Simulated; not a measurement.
# Rh3Be, a composed functional: a self-consistent calculation at fixed positions

Program: an electronic-structure code (development build), plane waves with its own PAW datasets. The cell is a known structure type with other elements put in, at an estimated volume. It was generated, and needn't be a real material.

## Input

Lengths are in Å, energies in eV and positions fractional. Keys for the starting density, mixing and convergence are left out.

```yaml
crystal:
  lattice:
    - [3.69654367, 0.0, 0.0]
    - [0.0, 3.69654367, 0.0]
    - [0.0, 0.0, 3.69654367]
  atoms:
    - { symbol: Rh, position: [0.0, 0.5, 0.5] }
    - { symbol: Rh, position: [0.5, 0.0, 0.5] }
    - { symbol: Rh, position: [0.5, 0.5, 0.0] }
    - { symbol: Be, position: [0.0, 0.0, 0.0] }
kpoints:
  mp_grid: { grid: [5, 5, 5], shift: [0.0, 0.0, 0.0] }
magnetization:
  spin_polarized: false
scf:
  occupations: { method: fermi_dirac }
  lower_state_search: "off"
hamiltonian:
  pseudopotentials: { kind: paw }
  xc: { exchange: b88, correlation: vwn5 }
basis:
  ecutwfc: 420
```

## Result

- Free energy: -19508.7743 eV per cell, -4877.1936 eV per atom (its zero depends on the PAW datasets)
- Energy extrapolated to zero smearing: -19508.7173 eV per cell
- Valence electrons: 53
- k-points at the start of the run: 10
- Spin: not polarised

Electrons near each atom are the smooth valence density's integral over a sphere (radii in Å: Rh 1.40, Be 1.31). The spheres may overlap, only waves up to 11 Å⁻¹ are summed, and the values aren't ionic charges.

| Atom | Electrons |
|---|---|
| Rh 1 | 16.56 |
| Rh 2 | 16.56 |
| Rh 3 | 16.56 |
| Be 4 | 1.92 |

Long-wave Fourier components of the smooth valence density, as its integral over the cell times exp(-iG·r), in electrons:

| h k l | d, Å | Re | Im |
|---|---|---|---|
| 0 0 1 | 3.696 | -11.5 | 0.00 |
| 0 1 0 | 3.696 | -11.5 | 0.00 |
| 1 0 0 | 3.696 | -11.5 | 0.00 |
| 0 1 1 | 2.614 | -9.12 | 0.00 |
| 0 1 -1 | 2.614 | -9.12 | 0.00 |
| 1 0 1 | 2.614 | -9.12 | 0.00 |
| 1 0 -1 | 2.614 | -9.12 | 0.00 |
| 1 1 0 | 2.614 | -9.12 | 0.00 |
| 1 -1 0 | 2.614 | -9.12 | 0.00 |
| 1 1 1 | 2.134 | 22.2 | 0.00 |
| 1 1 -1 | 2.134 | 22.2 | 0.00 |
| 1 -1 1 | 2.134 | 22.2 | 0.00 |
| 1 -1 -1 | 2.134 | 22.2 | 0.00 |
| 0 0 2 | 1.848 | 17.6 | 0.00 |

This state isn't known to be the ground state.
